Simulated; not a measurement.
# Li16Ca8, r2SCAN: a self-consistent calculation at fixed positions

Program: an electronic-structure code (development build), plane waves with its own PAW datasets. The cell is a crystal's, with a point defect. It was generated, and needn't be a real material.

## Input

Lengths are in Å, energies in eV and positions fractional. Keys for the starting density, mixing and convergence are left out.

```yaml
crystal:
  lattice:
    - [-8.563842, 0.260423, -0.119226]
    - [0.119226, -0.122133, 8.629337]
    - [-4.48273, 8.814702, 4.132922]
  atoms:
    - { symbol: Li, position: [0.059025, 0.314976, 0.635976] }
    - { symbol: Li, position: [0.568526, 0.830863, 0.61138] }
    - { symbol: Li, position: [0.82672, 0.556118, 0.119975] }
    - { symbol: Li, position: [0.310465, 0.068626, 0.125771] }
    - { symbol: Li, position: [0.926223, 0.438857, 0.888025] }
    - { symbol: Li, position: [0.440901, 0.950355, 0.866768] }
    - { symbol: Li, position: [0.188175, 0.18572, 0.360023] }
    - { symbol: Li, position: [0.684412, 0.686838, 0.368549] }
    - { symbol: Li, position: [0.450865, 0.457172, 0.363406] }
    - { symbol: Li, position: [0.938364, 0.929111, 0.38044] }
    - { symbol: Li, position: [0.681317, 0.188429, 0.876155] }
    - { symbol: Li, position: [0.190087, 0.694813, 0.878277] }
    - { symbol: Li, position: [0.293312, 0.053608, 0.635021] }
    - { symbol: Li, position: [0.807641, 0.580563, 0.620988] }
    - { symbol: Ca, position: [0.572374, 0.81271, 0.130382] }
    - { symbol: Li, position: [0.075449, 0.322936, 0.108574] }
    - { symbol: Ca, position: [0.996589, 0.012966, 0.995727] }
    - { symbol: Ca, position: [0.507205, 0.500037, 0.008146] }
    - { symbol: Ca, position: [0.256384, 0.755402, 0.498439] }
    - { symbol: Ca, position: [0.762482, 0.244192, 0.493693] }
    - { symbol: Ca, position: [0.6082, 0.1325, 0.247499] }
    - { symbol: Ca, position: [0.117062, 0.617742, 0.257655] }
    - { symbol: Li, position: [0.869671, 0.884636, 0.750297] }
    - { symbol: Ca, position: [0.370478, 0.368308, 0.760529] }
kpoints:
  mp_grid: { grid: [3, 3, 2], shift: [0.0, 0.0, 0.5] }
magnetization:
  spin_polarized: false
scf:
  occupations: { method: fermi_dirac }
  lower_state_search: "off"
hamiltonian:
  pseudopotentials: { kind: paw }
  xc: r2scan
basis:
  ecutwfc: 500
```

## Result

- Free energy: -17854.8462 eV per cell, -743.9519 eV per atom (its zero depends on the PAW datasets)
- Energy extrapolated to zero smearing: -17854.5904 eV per cell
- Valence electrons: 128
- k-points at the start of the run: 9
- Spin: not polarised

Electrons near each atom are the smooth valence density's integral over a sphere (radii in Å: Li 1.40, Ca 1.40). The spheres may overlap, only waves up to 11 Å⁻¹ are summed, and the values aren't ionic charges.

| Atom | Electrons |
|---|---|
| Li 1 | 2.46 |
| Li 2 | 2.48 |
| Li 3 | 2.55 |
| Li 4 | 2.55 |
| Li 5 | 2.50 |
| Li 6 | 2.50 |
| Li 7 | 2.50 |
| Li 8 | 2.56 |
| Li 9 | 2.55 |
| Li 10 | 2.48 |
| Li 11 | 2.52 |
| Li 12 | 2.48 |
| Li 13 | 2.48 |
| Li 14 | 2.47 |
| Ca 15 | 8.44 |
| Li 16 | 2.53 |
| Ca 17 | 8.33 |
| Ca 18 | 8.32 |
| Ca 19 | 8.32 |
| Ca 20 | 8.30 |
| Ca 21 | 8.34 |
| Ca 22 | 8.32 |
| Li 23 | 2.38 |
| Ca 24 | 8.31 |

Long-wave Fourier components of the smooth valence density, as its integral over the cell times exp(-iG·r), in electrons:

| h k l | d, Å | Re | Im |
|---|---|---|---|
| 0 0 1 | 8.731 | 5.35 | -11.9 |
| 1 0 1 | 7.866 | 1.97 | 3.08 |
| 0 1 0 | 7.817 | -1.38 | 0.15 |
| 0 1 1 | 7.652 | 8.71 | -2.66 |
| 1 0 0 | 7.505 | -9.58 | -1.30 |
| 1 -1 0 | 6.154 | -5.07 | 5.53 |
| 1 1 1 | 5.993 | -0.83 | 1.38 |
| 1 -1 1 | 5.184 | 21.2 | 14.6 |
| 1 1 2 | 4.995 | 14.8 | -7.91 |
| 1 0 2 | 4.951 | 8.45 | 10.7 |
| 1 -1 -1 | 4.889 | 14.9 | -8.77 |
| 1 1 0 | 4.889 | 11.0 | 6.76 |
| 0 1 -1 | 4.886 | -7.06 | 3.47 |
| 0 1 2 | 4.766 | 8.47 | 1.74 |

This state isn't known to be the ground state.
